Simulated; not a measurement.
# CoGeFe2, PBE: a self-consistent calculation at fixed positions

Program: an electronic-structure code (development build), plane waves with its own PAW datasets. The cell is a known structure type with other elements put in, at an estimated volume. It was generated, and needn't be a real material.

## Input

Lengths are in Å, energies in eV and positions fractional. Keys for the starting density, mixing and convergence are left out.

```yaml
crystal:
  lattice:
    - [0.0, 2.931678, 2.931678]
    - [2.931678, 0.0, 2.931678]
    - [2.931678, 2.931678, 0.0]
  atoms:
    - { symbol: Co, position: [0.5, 0.5, 0.5] }
    - { symbol: Ge, position: [0.0, 0.0, 0.0] }
    - { symbol: Fe, position: [0.25, 0.25, 0.25] }
    - { symbol: Fe, position: [0.75, 0.75, 0.75] }
kpoints:
  mp_grid: { grid: [5, 5, 5], shift: [0.0, 0.0, 0.0] }
magnetization:
  spin_polarized: false
scf:
  occupations: { method: fermi_dirac }
  lower_state_search: "off"
hamiltonian:
  pseudopotentials: { kind: paw }
  xc: pbe
basis:
  ecutwfc: 420
```

## Result

- Free energy: -18381.3368 eV per cell, -4595.3342 eV per atom (its zero depends on the PAW datasets)
- Energy extrapolated to zero smearing: -18381.1818 eV per cell
- Valence electrons: 63
- k-points at the start of the run: 10
- Spin: not polarised

Electrons near each atom are the smooth valence density's integral over a sphere (radii in Å: Co 1.39, Ge 1.40, Fe 1.40). The spheres may overlap, only waves up to 11 Å⁻¹ are summed, and the values aren't ionic charges.

| Atom | Electrons |
|---|---|
| Co 1 | 16.83 |
| Ge 2 | 13.30 |
| Fe 3 | 15.99 |
| Fe 4 | 15.99 |

Long-wave Fourier components of the smooth valence density, as the integral over the cell of the density times exp(-iG·r), in electrons:

| h k l | d, Å | Re | Im |
|---|---|---|---|
| 0 0 1 | 3.385 | -3.05 | 0.00 |
| 0 1 0 | 3.385 | -3.05 | 0.00 |
| 1 0 0 | 3.385 | -3.05 | 0.00 |
| 1 1 1 | 3.385 | -3.05 | 0.00 |
| 0 1 1 | 2.932 | -0.62 | 0.00 |
| 1 0 1 | 2.932 | -0.62 | 0.00 |
| 1 1 0 | 2.932 | -0.62 | 0.00 |
| 1 2 1 | 2.073 | 34.6 | 0.00 |
| 2 1 1 | 2.073 | 34.6 | 0.00 |
| 0 1 -1 | 2.073 | 34.6 | 0.00 |
| 1 0 -1 | 2.073 | 34.6 | 0.00 |
| 1 1 2 | 2.073 | 34.6 | 0.00 |
| 1 -1 0 | 2.073 | 34.6 | 0.00 |
| 0 1 2 | 1.768 | -1.96 | 0.00 |

This state isn't known to be the ground state. Spin polarisation was switched off, and a magnetic state may lie much lower.
